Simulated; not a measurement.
# CH4, a composed functional: a self-consistent calculation at fixed positions

Program: an electronic-structure code (development build), plane waves with its own PAW datasets. The system is an isolated atom, molecule or cluster in a periodic box.

## Input

Lengths are in Å, energies in eV and positions fractional. Keys for the starting density, mixing and convergence are left out.

```yaml
crystal:
  lattice:
    - [11.043832, 0.0, 0.0]
    - [0.0, 11.304723, 0.0]
    - [0.0, 0.0, 11.282013]
  atoms:
    - { symbol: C, position: [0.502107201, 0.497035683, 0.509335697] }
    - { symbol: H, position: [0.560544105, 0.519570343, 0.569821697] }
    - { symbol: H, position: [0.558002752, 0.448683526, 0.430178303] }
    - { symbol: H, position: [0.464579778, 0.570685908, 0.464231714] }
    - { symbol: H, position: [0.439455895, 0.429314092, 0.533907216] }
kpoints:
  mp_grid: { grid: [1, 1, 1], shift: [0.0, 0.0, 0.0] }
magnetization:
  spin_polarized: false
scf:
  occupations: { method: fermi_dirac }
  lower_state_search: "off"
hamiltonian:
  pseudopotentials: { kind: paw }
  xc: { exchange: r2scan, correlation: pbesol }
basis:
  ecutwfc: 500
```

## Result

- Free energy: -317.9435 eV per cell, -63.5887 eV per atom (its zero depends on the PAW datasets)
- Energy extrapolated to zero smearing: -317.9435 eV per cell
- Valence electrons: 8
- k-points at the start of the run: 1
- Spin: not polarised

Electrons near each atom are the smooth valence density's integral over a sphere (radii in Å: C 1.06, H 0.66). The spheres may overlap, only waves up to 11 Å⁻¹ are summed, and the values aren't ionic charges.

| Atom | Electrons |
|---|---|
| C 1 | 4.68 |
| H 2 | 1.04 |
| H 3 | 0.75 |
| H 4 | 0.92 |
| H 5 | 0.90 |

Long-wave Fourier components of the smooth valence density, as its integral over the cell times exp(-iG·r), in electrons:

| h k l | d, Å | Re | Im |
|---|---|---|---|
| 0 1 0 | 11.305 | -7.50 | -0.26 |
| 0 0 1 | 11.282 | -7.50 | 0.21 |
| 1 0 0 | 11.044 | -7.50 | 0.18 |
| 0 1 1 | 7.986 | 7.04 | 0.02 |
| 0 1 -1 | 7.986 | 7.04 | 0.46 |
| 1 1 0 | 7.900 | 7.05 | 0.02 |
| 1 -1 0 | 7.900 | 7.03 | -0.43 |
| 1 0 1 | 7.892 | 7.07 | -0.33 |
| 1 0 -1 | 7.892 | 7.02 | 0.06 |
| 1 1 1 | 6.471 | -6.64 | 0.06 |
| 1 1 -1 | 6.471 | -6.60 | -0.16 |
| 1 -1 1 | 6.471 | -6.62 | 0.66 |
| 1 -1 -1 | 6.471 | -6.59 | 0.06 |
| 0 2 0 | 5.652 | 6.19 | 0.45 |

This state isn't known to be the ground state.
